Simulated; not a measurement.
# F2S2Ir2, r2SCAN0: a self-consistent calculation at fixed positions

Program: an electronic-structure code (development build), plane waves with its own PAW datasets. The cell is a known structure type with other elements put in, at an estimated volume. It was generated, and needn't be a real material.

## Input

Lengths are in Å, energies in eV and positions fractional. Keys for the starting density, mixing and convergence are left out.

```yaml
crystal:
  lattice:
    - [3.522388, 0.0, 0.0]
    - [0.0, 3.522388, 0.0]
    - [0.0, 0.0, 6.406512]
  atoms:
    - { symbol: F, position: [0.75, 0.25, 0.0] }
    - { symbol: F, position: [0.25, 0.75, 0.0] }
    - { symbol: S, position: [0.25, 0.25, 0.6449] }
    - { symbol: S, position: [0.75, 0.75, 0.3551] }
    - { symbol: Ir, position: [0.25, 0.25, 0.22864], spin: 1.0 }
    - { symbol: Ir, position: [0.75, 0.75, 0.77136], spin: 1.0 }
kpoints:
  mp_grid: { grid: [5, 5, 3], shift: [0, 0, 0] }
magnetization:
  spin_polarized: true
scf:
  occupations: { method: fermi_dirac, width: 0.0922 }
hamiltonian:
  pseudopotentials: { kind: paw }
  xc: r2scan0
basis:
  ecutwfc: 500
```

## Result

- Free energy: -27312.2590 eV per cell, -4552.0432 eV per atom (its zero depends on the PAW datasets)
- Energy extrapolated to zero smearing: -27312.2589 eV per cell
- Valence electrons: 60
- k-points at the start of the run: 12
- Spin: collinear, with every site's spin moment under 0.01 μB

Electrons near each atom are the smooth valence density's integral over a sphere (radii in Å: F 0.96, S 1.32, Ir 1.40). The spheres may overlap, only waves up to 11 Å⁻¹ are summed, and the values aren't ionic charges.

| Atom | Electrons |
|---|---|
| F 1 | 6.79 |
| F 2 | 6.79 |
| S 3 | 5.23 |
| S 4 | 5.23 |
| Ir 5 | 15.61 |
| Ir 6 | 15.61 |

Long-wave Fourier components of the smooth valence density, as its integral over the cell times exp(-iG·r), in electrons:

| h k l | d, Å | Re | Im |
|---|---|---|---|
| 0 0 1 | 6.407 | 11.1 | 0.00 |
| 0 0 2 | 3.203 | -10.6 | 0.00 |
| 0 1 1 | 3.087 | -16.0 | 0.00 |
| 0 1 -1 | 3.087 | 16.0 | 0.00 |
| 1 0 1 | 3.087 | -15.9 | 0.00 |
| 1 0 -1 | 3.087 | 15.9 | 0.00 |
| 1 1 0 | 2.491 | -9.53 | 0.00 |
| 1 -1 0 | 2.491 | 9.53 | 0.00 |
| 0 1 2 | 2.370 | -6.66 | 0.00 |
| 0 1 -2 | 2.370 | 6.66 | 0.00 |
| 1 0 2 | 2.370 | -6.68 | 0.00 |
| 1 0 -2 | 2.370 | 6.68 | 0.00 |
| 1 1 1 | 2.321 | 9.10 | 0.00 |
| 1 1 -1 | 2.321 | 9.10 | 0.00 |

This state isn't known to be the ground state.
